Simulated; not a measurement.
# Sr2NBr, a composed functional: a self-consistent calculation at fixed positions

Program: an electronic-structure code (development build), plane waves with its own PAW datasets. The cell is strained, with displaced atoms. It was generated, and needn't be a real material.

## Input

Lengths are in Å, energies in eV and positions fractional. Keys for the starting density, mixing and convergence are left out.

```yaml
crystal:
  lattice:
    - [3.849538, 0.006684, 0.003101]
    - [-1.91898, 3.336991, 0.005996]
    - [0.001882, -2.210754, 7.141567]
  atoms:
    - { symbol: Sr, position: [0.225105, 0.460803, 0.681928] }
    - { symbol: Sr, position: [0.776348, 0.552569, 0.320291] }
    - { symbol: "N", position: [0.49434, 0.011511, 0.493294] }
    - { symbol: Br, position: [0.010205, 0.997688, 0.998884] }
kpoints:
  mp_grid: { grid: [3, 3, 2], shift: [0, 0, 0] }
magnetization:
  spin_polarized: false
scf:
  occupations: { method: gaussian, width: 0.0635 }
hamiltonian:
  pseudopotentials: { kind: paw }
  xc:
    exchange: pbe
    correlation: pbe
    exx: { coeff: 0.289, omega: 0.192 }
basis:
  ecutwfc: 420
```

## Result

The hybrid ran on the mesh above. Its free energy and density were then corrected to a 5×6×3 mesh, by adding the change that a PBE run showed between the two meshes.

- Free energy: -10268.7849 eV per cell, -2567.1962 eV per atom (its zero depends on the PAW datasets)
- Valence electrons: 32
- k-points at the start of the run: 10
- Spin: not polarised

Electrons near each atom are the smooth valence density's integral over a sphere (radii in Å: Sr 1.40, N 1.02, Br 1.40). The spheres may overlap, only waves up to 11 Å⁻¹ are summed, and the values aren't ionic charges.

| Atom | Electrons |
|---|---|
| Sr 1 | 8.14 |
| Sr 2 | 8.16 |
| N 3 | 4.76 |
| Br 4 | 6.19 |

Long-wave Fourier components of the smooth valence density, as the integral over the cell of the density times exp(-iG·r), in electrons:

| h k l | d, Å | Re | Im |
|---|---|---|---|
| 0 0 1 | 7.146 | -6.03 | -0.13 |
| 0 0 2 | 3.573 | 0.74 | 0.51 |
| 1 0 0 | 3.302 | 1.10 | -0.37 |
| 0 1 -1 | 3.298 | 0.97 | 0.43 |
| 1 -1 0 | 3.291 | 0.76 | -0.66 |
| 0 1 0 | 3.193 | -2.57 | 0.18 |
| 1 0 -1 | 3.186 | -2.62 | -0.28 |
| 1 -1 1 | 3.180 | -2.56 | 0.04 |
| 1 0 1 | 2.840 | 13.3 | 0.04 |
| 1 -1 -1 | 2.830 | 13.4 | 0.34 |
| 0 1 -2 | 2.829 | 13.3 | -0.75 |
| 0 1 1 | 2.641 | 4.28 | -0.11 |
| 1 0 -2 | 2.631 | 4.16 | 0.02 |
| 1 -1 2 | 2.629 | 4.41 | -0.59 |

This state isn't known to be the ground state.
